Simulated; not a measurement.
# EuCaNi2Re4, PBE: a self-consistent calculation at fixed positions

Program: an electronic-structure code (development build), plane waves with its own PAW datasets. The cell is a crystal's, with a point defect. It was generated, and needn't be a real material.

## Input

Lengths are in Å, energies in eV and positions fractional. Keys for the starting density, mixing and convergence are left out.

```yaml
crystal:
  lattice:
    - [4.09506, 0.029451, 0.100329]
    - [2.00992, -5.114653, -0.022315]
    - [-0.172066, -0.097338, -6.436696]
  atoms:
    - { symbol: Eu, position: [0.433243, 0.134377, 0.225845] }
    - { symbol: Ca, position: [0.54902, 0.863692, 0.739247] }
    - { symbol: Ni, position: [0.270089, 0.431482, 0.733906] }
    - { symbol: Ni, position: [0.690622, 0.549007, 0.2666] }
    - { symbol: Re, position: [0.17204, 0.681459, 0.440611] }
    - { symbol: Re, position: [0.791558, 0.334245, 0.9436] }
    - { symbol: Re, position: [0.850074, 0.32394, 0.562848] }
    - { symbol: Re, position: [0.142433, 0.680295, 0.039798] }
kpoints:
  mp_grid: { grid: [5, 4, 3], shift: [0.5, 0.5, 0.5] }
magnetization:
  spin_polarized: false
scf:
  occupations: { method: fermi_dirac }
  lower_state_search: "off"
hamiltonian:
  pseudopotentials: { kind: paw }
  xc: pbe
basis:
  ecutwfc: 420
```

## Result

- Free energy: -65723.7378 eV per cell, -8215.4672 eV per atom (its zero depends on the PAW datasets)
- Energy extrapolated to zero smearing: -65723.2742 eV per cell
- Valence electrons: 123
- k-points at the start of the run: 30
- Spin: not polarised

Electrons near each atom are the smooth valence density's integral over a sphere (radii in Å: Eu 1.40, Ca 1.40, Ni 1.38, Re 1.40). The spheres may overlap, only waves up to 11 Å⁻¹ are summed, and the values aren't ionic charges.

| Atom | Electrons |
|---|---|
| Eu 1 | 14.94 |
| Ca 2 | 8.77 |
| Ni 3 | 18.72 |
| Ni 4 | 18.61 |
| Re 5 | 13.83 |
| Re 6 | 13.89 |
| Re 7 | 13.97 |
| Re 8 | 13.74 |

Long-wave Fourier components of the smooth valence density, as its integral over the cell times exp(-iG·r), in electrons:

| h k l | d, Å | Re | Im |
|---|---|---|---|
| 0 0 1 | 6.429 | -1.10 | -4.41 |
| 0 1 0 | 5.127 | -37.6 | -5.35 |
| 0 1 1 | 4.066 | 12.4 | -4.71 |
| 0 1 -1 | 3.954 | -6.50 | 2.48 |
| 1 0 0 | 3.817 | -4.64 | -2.44 |
| 1 1 0 | 3.782 | 2.65 | 1.56 |
| 1 0 -1 | 3.369 | -12.1 | -5.60 |
| 1 1 -1 | 3.313 | 10.3 | 3.71 |
| 0 0 2 | 3.214 | -16.1 | -2.56 |
| 1 1 1 | 3.209 | -10.1 | 3.22 |
| 1 0 1 | 3.201 | 9.17 | 8.00 |
| 0 1 2 | 2.759 | -0.92 | 2.07 |
| 0 1 -2 | 2.689 | 9.75 | 8.03 |
| 1 -1 0 | 2.640 | -17.4 | -5.29 |

This state isn't known to be the ground state.
